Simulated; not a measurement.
# Sn2As4Zn2, PBE: a self-consistent calculation at fixed positions

Program: an electronic-structure code (development build), plane waves with its own PAW datasets. The cell is strained, with displaced atoms. It was generated, and needn't be a real material.

## Input

Lengths are in Å, energies in eV and positions fractional. Keys for the starting density, mixing and convergence are left out.

```yaml
crystal:
  lattice:
    - [0.078456, 5.705364, 0.120661]
    - [5.94864, 0.078456, 0.054112]
    - [2.959436, 2.771249, -5.680038]
  atoms:
    - { symbol: Sn, position: [0.498608, 0.498351, 0.003739] }
    - { symbol: Sn, position: [0.248556, 0.75205, 0.499122] }
    - { symbol: As, position: [0.384599, 0.361597, 0.750912] }
    - { symbol: As, position: [0.63513, 0.131246, 0.249823] }
    - { symbol: As, position: [0.87305, 0.887041, 0.747229] }
    - { symbol: As, position: [0.117566, 0.634602, 0.245992] }
    - { symbol: Zn, position: [0.010087, 0.006232, 0.995644] }
    - { symbol: Zn, position: [0.738683, 0.246107, 0.51091] }
kpoints:
  mp_grid: { grid: [4, 4, 3], shift: [0.5, 0.5, 0.5] }
magnetization:
  spin_polarized: false
scf:
  occupations: { method: gaussian, width: 0.0102 }
  lower_state_search: "off"
hamiltonian:
  pseudopotentials: { kind: paw }
  xc: pbe
basis:
  ecutwfc: 420
```

## Result

- Free energy: -38111.9522 eV per cell, -4763.9940 eV per atom (its zero depends on the PAW datasets)
- Energy extrapolated to zero smearing: -38111.9522 eV per cell
- Valence electrons: 112
- k-points at the start of the run: 24
- Spin: not polarised

Electrons near each atom are the smooth valence density's integral over a sphere (radii in Å: Sn 1.40, As 1.40, Zn 1.40). The spheres may overlap, only waves up to 11 Å⁻¹ are summed, and the values aren't ionic charges.

| Atom | Electrons |
|---|---|
| Sn 1 | 12.44 |
| Sn 2 | 12.40 |
| As 3 | 14.25 |
| As 4 | 14.23 |
| As 5 | 14.22 |
| As 6 | 14.24 |
| Zn 7 | 11.36 |
| Zn 8 | 11.41 |

Long-wave Fourier components of the smooth valence density, as its integral over the cell times exp(-iG·r), in electrons:

| h k l | d, Å | Re | Im |
|---|---|---|---|
| 0 0 1 | 5.763 | 0.21 | 0.68 |
| 0 1 0 | 5.323 | 1.21 | -0.94 |
| 0 1 1 | 5.247 | 0.75 | 0.47 |
| 1 0 0 | 5.196 | -1.11 | 0.07 |
| 1 0 1 | 5.027 | -0.56 | -1.50 |
| 1 1 1 | 4.170 | -0.06 | -1.81 |
| 1 -1 0 | 4.062 | -0.09 | -2.57 |
| 1 1 0 | 3.449 | 37.8 | 43.9 |
| 1 -1 -1 | 3.348 | 35.4 | -42.1 |
| 1 1 2 | 3.312 | 34.4 | -43.8 |
| 1 -1 1 | 3.293 | 34.5 | 42.4 |
| 0 1 -1 | 3.253 | -2.52 | -1.74 |
| 1 0 -1 | 3.249 | 1.07 | -0.13 |
| 0 1 2 | 3.201 | -1.40 | 1.33 |

This state isn't known to be the ground state.
